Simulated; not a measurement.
# DyBrBi2O4, revPBE: a self-consistent calculation at fixed positions

Program: an electronic-structure code (development build), plane waves with its own PAW datasets. The cell is a slab in vacuum. It was generated, and needn't be a real material.

## Input

Lengths are in Å, energies in eV and positions fractional. Keys for the starting density, mixing and convergence are left out.

```yaml
crystal:
  lattice:
    - [5.632577, 0.0, 0.0]
    - [3.190698, 9.719605, 0.0]
    - [0.0, 0.0, 18.70663365]
  atoms:
    - { symbol: Dy, position: [0.389345, 0.064638, 0.54561573] }
    - { symbol: Br, position: [0.179387, 0.516813, 0.47178515] }
    - { symbol: Bi, position: [0.555387, 0.73353, 0.45658867] }
    - { symbol: Bi, position: [0.773485, 0.308613, 0.52487885] }
    - { symbol: O, position: [0.285212, 0.892796, 0.50881066] }
    - { symbol: O, position: [0.685254, 0.912407, 0.51340202] }
    - { symbol: O, position: [0.116544, 0.161269, 0.45438427] }
    - { symbol: O, position: [0.574197, 0.171397, 0.46242532] }
kpoints:
  mp_grid: { grid: [4, 2, 1], shift: [0.5, 0.5, 0.0] }
magnetization:
  spin_polarized: false
scf:
  occupations: { method: gaussian, width: 0.2479 }
  lower_state_search: "off"
hamiltonian:
  pseudopotentials: { kind: paw }
  xc: revpbe
efield:
  axis: 3
  dipole_correction: true
basis:
  ecutwfc: 420
```

## Result

- Free energy: -40482.5591 eV per cell, -5060.3199 eV per atom (its zero depends on the PAW datasets)
- Energy extrapolated to zero smearing: -40482.1703 eV per cell
- Valence electrons: 81
- k-points at the start of the run: 4
- Spin: not polarised

Electrons near each atom are the smooth valence density's integral over a sphere (radii in Å: Dy 1.40, Br 1.40, Bi 1.40, O 0.95). The spheres may overlap, only waves up to 11 Å⁻¹ are summed, and the values aren't ionic charges.

| Atom | Electrons |
|---|---|
| Dy 1 | 18.21 |
| Br 2 | 5.96 |
| Bi 3 | 12.59 |
| Bi 4 | 12.58 |
| O 5 | 5.57 |
| O 6 | 5.53 |
| O 7 | 5.36 |
| O 8 | 5.37 |

Long-wave Fourier components of the smooth valence density, as the integral over the cell of the density times exp(-iG·r), in electrons:

| h k l | d, Å | Re | Im |
|---|---|---|---|
| 0 0 1 | 18.707 | -77.7 | 0.25 |
| 0 1 0 | 9.720 | 20.0 | -9.45 |
| 0 0 2 | 9.353 | 68.6 | -0.61 |
| 0 1 1 | 8.625 | -14.9 | 13.6 |
| 0 1 -1 | 8.625 | -23.6 | 4.48 |
| 0 1 2 | 6.740 | 9.09 | -16.3 |
| 0 1 -2 | 6.740 | 25.0 | 0.58 |
| 0 0 3 | 6.236 | -55.4 | 1.18 |
| 1 1 0 | 5.463 | -13.5 | -18.3 |
| 1 0 0 | 5.352 | -23.6 | -1.50 |
| 0 1 3 | 5.248 | -3.49 | 17.2 |
| 0 1 -3 | 5.248 | -24.0 | -5.07 |
| 1 1 1 | 5.244 | 12.6 | 15.8 |
| 1 1 -1 | 5.244 | 12.9 | 19.2 |

This state isn't known to be the ground state. Spin polarisation was switched off, and a magnetic state may lie much lower.
